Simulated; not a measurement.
# Li2TeAg2Zn2As2, PBE: a self-consistent calculation at fixed positions

Program: an electronic-structure code (development build), plane waves with its own PAW datasets. The cell is a stack of two films. It was generated, and needn't be a real material.

## Input

Lengths are in Å, energies in eV and positions fractional. Keys for the starting density, mixing and convergence are left out.

```yaml
crystal:
  lattice:
    - [4.454998, 0.053671, 0.005179]
    - [2.181019, -3.774568, 0.03891]
    - [0.013156, -0.106539, 11.305849]
  atoms:
    - { symbol: Li, position: [0.316411, 0.900855, 0.247826] }
    - { symbol: Li, position: [0.649859, 0.228799, 0.084542] }
    - { symbol: Te, position: [0.973524, 0.561949, 0.161889] }
    - { symbol: Ag, position: [0.003981, 0.605236, 0.524613] }
    - { symbol: Ag, position: [0.357687, 0.925269, 0.836472] }
    - { symbol: Zn, position: [0.668765, 0.274632, 0.445197] }
    - { symbol: Zn, position: [0.010955, 0.598814, 0.754721] }
    - { symbol: As, position: [0.346291, 0.949281, 0.605313] }
    - { symbol: As, position: [0.669965, 0.296301, 0.913596] }
kpoints:
  mp_grid: { grid: [5, 5, 2], shift: [0.0, 0.5, 0.5] }
magnetization:
  spin_polarized: false
scf:
  occupations: { method: fermi_dirac }
  lower_state_search: "off"
hamiltonian:
  pseudopotentials: { kind: paw }
  xc: pbe
basis:
  ecutwfc: 420
```

## Result

- Free energy: -38920.8593 eV per cell, -4324.5399 eV per atom (its zero depends on the PAW datasets)
- Energy extrapolated to zero smearing: -38920.8041 eV per cell
- Valence electrons: 114
- k-points at the start of the run: 25
- Spin: not polarised

Electrons near each atom are the smooth valence density's integral over a sphere (radii in Å: Li 1.40, Te 1.40, Ag 1.40, Zn 1.40, As 1.40). The spheres may overlap, only waves up to 11 Å⁻¹ are summed, and the values aren't ionic charges.

| Atom | Electrons |
|---|---|
| Li 1 | 2.62 |
| Li 2 | 3.47 |
| Te 3 | 14.18 |
| Ag 4 | 18.13 |
| Ag 5 | 18.15 |
| Zn 6 | 11.00 |
| Zn 7 | 11.08 |
| As 8 | 13.94 |
| As 9 | 14.02 |

Long-wave Fourier components of the smooth valence density, as its integral over the cell times exp(-iG·r), in electrons:

| h k l | d, Å | Re | Im |
|---|---|---|---|
| 0 0 1 | 11.304 | -7.68 | 25.3 |
| 0 0 2 | 5.652 | 7.85 | 1.61 |
| 1 0 0 | 3.884 | 7.33 | -1.80 |
| 1 1 0 | 3.803 | -13.7 | -2.38 |
| 0 1 0 | 3.800 | -8.52 | 7.63 |
| 0 0 3 | 3.768 | -40.4 | 10.8 |
| 1 0 -1 | 3.682 | -23.3 | 14.4 |
| 1 0 1 | 3.665 | 4.91 | -4.14 |
| 0 1 1 | 3.623 | -5.65 | 5.68 |
| 1 1 1 | 3.617 | 20.5 | -8.48 |
| 1 1 -1 | 3.591 | -3.25 | -3.36 |
| 0 1 -1 | 3.582 | 10.7 | -21.7 |
| 1 0 -2 | 3.212 | 5.92 | 34.8 |
| 1 0 2 | 3.190 | -13.0 | -5.07 |

This state isn't known to be the ground state.
